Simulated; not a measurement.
# O2, r2SCAN: a self-consistent calculation at fixed positions

Program: an electronic-structure code (development build), plane waves with its own PAW datasets. The system is an isolated atom, molecule or cluster in a periodic box.

## Input

Lengths are in Å, energies in eV and positions fractional. Keys for the starting density, mixing and convergence are left out.

```yaml
crystal:
  lattice:
    - [12.022423, 0.0, 0.0]
    - [0.0, 11.416073, 0.0]
    - [0.0, 0.0, 11.238209]
  atoms:
    - { symbol: O, position: [0.505199, 0.917738, 0.298825] }
    - { symbol: O, position: [0.60932, 0.846647, 0.372669] }
kpoints:
  mp_grid: { grid: [1, 1, 1], shift: [0.0, 0.0, 0.0] }
magnetization:
  spin_polarized: false
scf:
  occupations: { method: fermi_dirac }
  lower_state_search: "off"
hamiltonian:
  pseudopotentials: { kind: paw }
  xc: r2scan
basis:
  ecutwfc: 500
```

## Result

- Free energy: -1126.9748 eV per cell, -563.4874 eV per atom (its zero depends on the PAW datasets)
- Energy extrapolated to zero smearing: -1126.8361 eV per cell
- Valence electrons: 12
- k-points at the start of the run: 1
- Spin: not polarised

Electrons near each atom are the smooth valence density's integral over a sphere (radii in Å: O 0.95). The spheres may overlap, only waves up to 11 Å⁻¹ are summed, and the values aren't ionic charges.

| Atom | Electrons |
|---|---|
| O 1 | 5.11 |
| O 2 | 5.11 |

Long-wave Fourier components of the smooth valence density, as its integral over the cell times exp(-iG·r), in electrons:

| h k l | d, Å | Re | Im |
|---|---|---|---|
| 1 0 0 | 12.022 | -10.4 | 3.91 |
| 0 1 0 | 11.416 | 8.41 | 7.68 |
| 0 0 1 | 11.238 | -5.83 | -9.75 |
| 1 1 0 | 8.278 | -10.5 | -4.21 |
| 1 -1 0 | 8.278 | -4.42 | 8.68 |
| 1 0 1 | 8.210 | 7.58 | 6.03 |
| 1 0 -1 | 8.210 | 2.02 | -11.1 |
| 0 1 1 | 8.009 | 2.27 | -11.1 |
| 0 1 -1 | 8.009 | -9.79 | 2.94 |
| 1 1 1 | 6.665 | 1.65 | 10.3 |
| 1 1 -1 | 6.665 | 8.74 | -6.67 |
| 1 -1 1 | 6.665 | 7.90 | -0.54 |
| 1 -1 -1 | 6.665 | -5.61 | -8.92 |
| 2 0 0 | 6.011 | 6.53 | -5.72 |

This state isn't known to be the ground state.
